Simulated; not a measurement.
# Au4La2Ga2, a composed functional: a self-consistent calculation at fixed positions

Program: an electronic-structure code (development build), plane waves with its own PAW datasets. The cell is a known structure type with other elements put in, then strained and with its atoms displaced. It was generated, and needn't be a real material.

## Input

Lengths are in Å, energies in eV and positions fractional. Keys for the starting density, mixing and convergence are left out.

```yaml
crystal:
  lattice:
    - [2.343858, 4.175207, 0.045794]
    - [-2.409494, 4.213102, 0.020974]
    - [0.048156, 0.074792, 8.85967]
  atoms:
    - { symbol: Au, position: [0.331864, 0.33643, 0.068812] }
    - { symbol: Au, position: [0.665167, 0.657996, 0.588783] }
    - { symbol: Au, position: [0.336806, 0.35917, 0.439222] }
    - { symbol: Au, position: [0.714207, 0.656292, 0.910732] }
    - { symbol: La, position: [0.681308, 0.672593, 0.243679] }
    - { symbol: La, position: [0.309477, 0.325255, 0.739093] }
    - { symbol: Ga, position: [0.983192, 0.021607, 0.996848] }
    - { symbol: Ga, position: [0.015752, 0.023037, 0.520872] }
kpoints:
  mp_grid: { grid: [5, 4, 2], shift: [0.0, 0.0, 0.5] }
magnetization:
  spin_polarized: false
scf:
  occupations: { method: fermi_dirac }
  lower_state_search: "off"
hamiltonian:
  pseudopotentials: { kind: paw }
  xc: { exchange: r2scan, correlation: pbe }
basis:
  ecutwfc: 500
```

## Result

- Free energy: -72758.4526 eV per cell, -9094.8066 eV per atom (its zero depends on the PAW datasets)
- Energy extrapolated to zero smearing: -72758.3833 eV per cell
- Valence electrons: 124
- k-points at the start of the run: 20
- Spin: not polarised

Electrons near each atom are the smooth valence density's integral over a sphere (radii in Å: Au 1.40, La 1.40, Ga 1.40). The spheres may overlap, only waves up to 11 Å⁻¹ are summed, and the values aren't ionic charges.

| Atom | Electrons |
|---|---|
| Au 1 | 17.93 |
| Au 2 | 18.00 |
| Au 3 | 17.96 |
| Au 4 | 17.98 |
| La 5 | 8.19 |
| La 6 | 8.36 |
| Ga 7 | 11.90 |
| Ga 8 | 11.93 |

Long-wave Fourier components of the smooth valence density, as its integral over the cell times exp(-iG·r), in electrons:

| h k l | d, Å | Re | Im |
|---|---|---|---|
| 0 0 1 | 8.858 | -0.56 | 6.70 |
| 0 0 2 | 4.429 | 41.9 | -4.85 |
| 1 1 0 | 4.193 | -15.9 | -0.30 |
| 0 1 0 | 4.163 | -17.8 | -2.45 |
| 1 0 0 | 4.107 | -9.25 | 1.50 |
| 1 1 1 | 3.815 | 9.51 | -0.12 |
| 0 1 -1 | 3.770 | 13.0 | -0.03 |
| 0 1 1 | 3.766 | -9.60 | -0.55 |
| 1 1 -1 | 3.766 | -18.0 | 5.09 |
| 1 0 1 | 3.751 | -8.83 | 5.95 |
| 1 0 -1 | 3.701 | 16.7 | 1.96 |
| 1 1 2 | 3.071 | 8.26 | 1.88 |
| 1 0 2 | 3.038 | 6.32 | -2.76 |
| 0 1 -2 | 3.036 | 8.17 | -4.79 |

This state isn't known to be the ground state.
